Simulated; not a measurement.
# Mn2In4S8, r2SCAN: a self-consistent calculation at fixed positions

Program: an electronic-structure code (development build), plane waves with its own PAW datasets. The cell is disordered. It was generated, and needn't be a real material.

## Input

Lengths are in Å, energies in eV and positions fractional. Keys for the starting density, mixing and convergence are left out.

```yaml
crystal:
  lattice:
    - [8.066081, 1.200714, 0.965171]
    - [0.386775, 6.296641, 0.3991]
    - [-0.795424, 0.444169, 6.779216]
  atoms:
    - { symbol: Mn, position: [0.873743, 0.665451, 0.197163] }
    - { symbol: Mn, position: [0.980805, 0.269531, 0.549343] }
    - { symbol: In, position: [0.497179, 0.906108, 0.269762] }
    - { symbol: In, position: [0.203307, 0.666889, 0.418533] }
    - { symbol: In, position: [0.334109, 0.494547, 0.045988] }
    - { symbol: In, position: [0.317351, 0.95559, 0.686027] }
    - { symbol: S, position: [0.525702, 0.137549, 0.910682] }
    - { symbol: S, position: [0.928381, 0.323751, 0.964726] }
    - { symbol: S, position: [0.800211, 0.113473, 0.256463] }
    - { symbol: S, position: [0.643796, 0.508012, 0.474649] }
    - { symbol: S, position: [0.17906, 0.000894, 0.072779] }
    - { symbol: S, position: [0.612079, 0.117869, 0.561282] }
    - { symbol: S, position: [0.834597, 0.996928, 0.854726] }
    - { symbol: S, position: [0.994642, 0.649016, 0.743051] }
kpoints:
  mp_grid: { grid: [3, 3, 3], shift: [0.0, 0.5, 0.0] }
magnetization:
  spin_polarized: false
scf:
  occupations: { method: fermi_dirac, width: 0.053 }
  lower_state_search: "off"
hamiltonian:
  pseudopotentials: { kind: paw }
  xc: r2scan
basis:
  ecutwfc: 500
```

## Result

- Free energy: -37489.5497 eV per cell, -2677.8250 eV per atom (its zero depends on the PAW datasets)
- Energy extrapolated to zero smearing: -37489.4905 eV per cell
- Valence electrons: 130
- k-points at the start of the run: 14
- Spin: not polarised

Electrons near each atom are the smooth valence density's integral over a sphere (radii in Å: Mn 1.40, In 1.40, S 1.32). The spheres may overlap, only waves up to 11 Å⁻¹ are summed, and the values aren't ionic charges.

| Atom | Electrons |
|---|---|
| Mn 1 | 13.76 |
| Mn 2 | 13.74 |
| In 3 | 11.31 |
| In 4 | 11.32 |
| In 5 | 11.27 |
| In 6 | 11.29 |
| S 7 | 5.21 |
| S 8 | 5.06 |
| S 9 | 5.08 |
| S 10 | 5.06 |
| S 11 | 5.09 |
| S 12 | 5.12 |
| S 13 | 5.05 |
| S 14 | 5.09 |

Long-wave Fourier components of the smooth valence density, as the integral over the cell of the density times exp(-iG·r), in electrons:

| h k l | d, Å | Re | Im |
|---|---|---|---|
| 1 0 0 | 8.022 | 8.84 | -4.85 |
| 0 0 1 | 6.790 | -6.77 | -11.8 |
| 0 1 0 | 6.131 | 5.05 | 6.35 |
| 1 1 0 | 5.466 | -5.67 | -3.48 |
| 1 0 -1 | 5.220 | -12.3 | -3.40 |
| 1 0 1 | 5.147 | 2.27 | 3.55 |
| 0 1 1 | 4.850 | 16.4 | 11.7 |
| 1 1 1 | 4.477 | 2.71 | 22.8 |
| 1 -1 0 | 4.436 | -26.1 | 4.91 |
| 0 1 -1 | 4.300 | -20.5 | -7.82 |
| 1 1 -1 | 4.068 | -11.9 | 9.55 |
| 2 0 0 | 4.011 | 4.19 | 22.0 |
| 1 -1 -1 | 3.887 | 14.5 | -2.86 |
| 2 1 0 | 3.742 | -1.42 | -18.7 |

This state isn't known to be the ground state. Spin polarisation was switched off, and a magnetic state may lie much lower.
